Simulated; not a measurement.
# Te4As2S4, PBEsol with spin-orbit coupling: a self-consistent calculation at fixed positions

Program: an electronic-structure code (development build), plane waves with its own PAW datasets. The cell is a known structure type with other elements put in, at an estimated volume. It was generated, and needn't be a real material.

## Input

Lengths are in Å, energies in eV and positions fractional. Keys for the starting density, mixing and convergence are left out.

```yaml
crystal:
  lattice:
    - [0.0, 4.111119, 0.0]
    - [5.581526, -2.055559, 0.0]
    - [-0.048972, 2.055559, -11.730696]
  atoms:
    - { symbol: Te, position: [0.9548, 0.7341, 0.8245] }
    - { symbol: Te, position: [0.0452, 0.2659, 0.1755] }
    - { symbol: Te, position: [0.8119, 0.2259, 0.6021] }
    - { symbol: Te, position: [0.1881, 0.7741, 0.3979] }
    - { symbol: As, position: [0.3942, 0.7728, 0.9844] }
    - { symbol: As, position: [0.6058, 0.2272, 0.0156] }
    - { symbol: S, position: [0.2114, 0.1852, 0.7624] }
    - { symbol: S, position: [0.7886, 0.8148, 0.2376] }
    - { symbol: S, position: [0.5937, 0.779, 0.5916] }
    - { symbol: S, position: [0.4063, 0.221, 0.4084] }
kpoints:
  mp_grid: { grid: [5, 3, 2], shift: [0.0, 0.5, 0.0] }
magnetization:
  noncollinear: true
  spin_orbit: true
scf:
  occupations: { method: fermi_dirac, width: 0.0302 }
hamiltonian:
  pseudopotentials: { kind: paw_fr }
  xc: pbesol
basis:
  ecutwfc: 420
```

## Result

- Free energy: -40780.0955 eV per cell, -4078.0095 eV per atom (its zero depends on the PAW datasets)
- Energy extrapolated to zero smearing: -40780.0882 eV per cell
- Valence electrons: 118
- k-points at the start of the run: 16
- Spin: spinor wavefunctions, with every site's spin moment under 0.01 μB

Electrons near each atom are the smooth valence density's integral over a sphere (radii in Å: Te 1.40, As 1.40, S 1.32). The spheres may overlap, only waves up to 11 Å⁻¹ are summed, and the values aren't ionic charges.

| Atom | Electrons |
|---|---|
| Te 1 | 13.93 |
| Te 2 | 13.93 |
| Te 3 | 13.86 |
| Te 4 | 13.86 |
| As 5 | 13.78 |
| As 6 | 13.78 |
| S 7 | 5.09 |
| S 8 | 5.09 |
| S 9 | 5.10 |
| S 10 | 5.10 |

Long-wave Fourier components of the smooth valence density, as its integral over the cell times exp(-iG·r), in electrons:

| h k l | d, Å | Re | Im |
|---|---|---|---|
| 0 0 1 | 11.731 | 9.53 | 0.00 |
| 0 0 2 | 5.865 | 12.0 | 0.00 |
| 0 1 0 | 5.582 | 10.5 | 0.00 |
| 0 1 -1 | 5.048 | 4.96 | 0.00 |
| 0 1 1 | 5.032 | -8.49 | 0.00 |
| 0 1 -2 | 4.052 | 40.0 | 0.00 |
| 0 1 2 | 4.035 | -33.4 | 0.00 |
| 0 0 3 | 3.910 | 7.04 | 0.00 |
| 1 -1 1 | 3.808 | 7.54 | 0.00 |
| 1 0 0 | 3.808 | 7.54 | 0.00 |
| 1 -1 0 | 3.806 | -21.6 | 0.00 |
| 1 0 1 | 3.806 | -21.6 | 0.00 |
| 1 -1 2 | 3.462 | 1.35 | 0.00 |
| 1 0 -1 | 3.462 | 1.36 | 0.00 |

This state isn't known to be the ground state.
